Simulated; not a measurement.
# H2BaGa2, HSE06: a self-consistent calculation at fixed positions

Program: an electronic-structure code (development build), plane waves with its own PAW datasets. The cell matches entry 4123998 of the Crystallography Open Database, at 0.998 times its volume per atom.

## Input

Lengths are in Å, energies in eV and positions fractional. Keys for the starting density, mixing and convergence are left out.

```yaml
crystal:
  lattice:
    - [2.263047, 3.91971, 0.0]
    - [-2.263047, 3.91971, 0.0]
    - [0.0, 0.0, 4.89639]
  atoms:
    - { symbol: H, position: [0.3333, 0.3334, 0.1232] }
    - { symbol: H, position: [0.6667, 0.6666, 0.8768] }
    - { symbol: Ba, position: [0.0, 0.0, 0.0] }
    - { symbol: Ga, position: [0.3333, 0.3334, 0.468] }
    - { symbol: Ga, position: [0.6667, 0.6666, 0.532] }
kpoints:
  mp_grid: { grid: [3, 3, 3], shift: [0, 0, 0] }
magnetization:
  spin_polarized: false
scf:
  occupations: { method: fermi_dirac }
hamiltonian:
  pseudopotentials: { kind: paw }
  xc: hse06
basis:
  ecutwfc: 420
```

## Result

The hybrid ran on the mesh above. Its free energy and density were then corrected to a 5×5×4 mesh, by adding the change that a PBE run showed between the two meshes.

- Free energy: -13555.5458 eV per cell, -2711.1092 eV per atom (its zero depends on the PAW datasets)
- Valence electrons: 38
- k-points at the start of the run: 10
- Spin: not polarised

Electrons near each atom are the smooth valence density's integral over a sphere (radii in Å: H 0.66, Ba 1.40, Ga 1.40). The spheres may overlap, only waves up to 11 Å⁻¹ are summed, and the values aren't ionic charges.

| Atom | Electrons |
|---|---|
| H 1 | 0.68 |
| H 2 | 0.68 |
| Ba 3 | 7.36 |
| Ga 4 | 12.12 |
| Ga 5 | 12.12 |

Long-wave Fourier components of the smooth valence density, as its integral over the cell times exp(-iG·r), in electrons:

| h k l | d, Å | Re | Im |
|---|---|---|---|
| 0 0 1 | 4.896 | -14.3 | 0.00 |
| 0 1 0 | 3.920 | -6.11 | 0.00 |
| 1 0 0 | 3.920 | -6.10 | 0.00 |
| 1 1 0 | 3.920 | -6.10 | 0.00 |
| 0 1 1 | 3.060 | 7.94 | 0.00 |
| 0 1 -1 | 3.060 | 16.1 | 0.00 |
| 1 0 1 | 3.060 | 7.92 | 0.00 |
| 1 0 -1 | 3.060 | 16.1 | 0.00 |
| 1 1 1 | 3.060 | 16.1 | 0.00 |
| 1 1 -1 | 3.060 | 7.92 | 0.00 |
| 0 0 2 | 2.448 | 17.0 | 0.00 |
| 1 2 0 | 2.263 | 17.9 | 0.00 |
| 1 -1 0 | 2.263 | 17.9 | 0.00 |
| 2 1 0 | 2.263 | 17.9 | 0.00 |

This state isn't known to be the ground state.
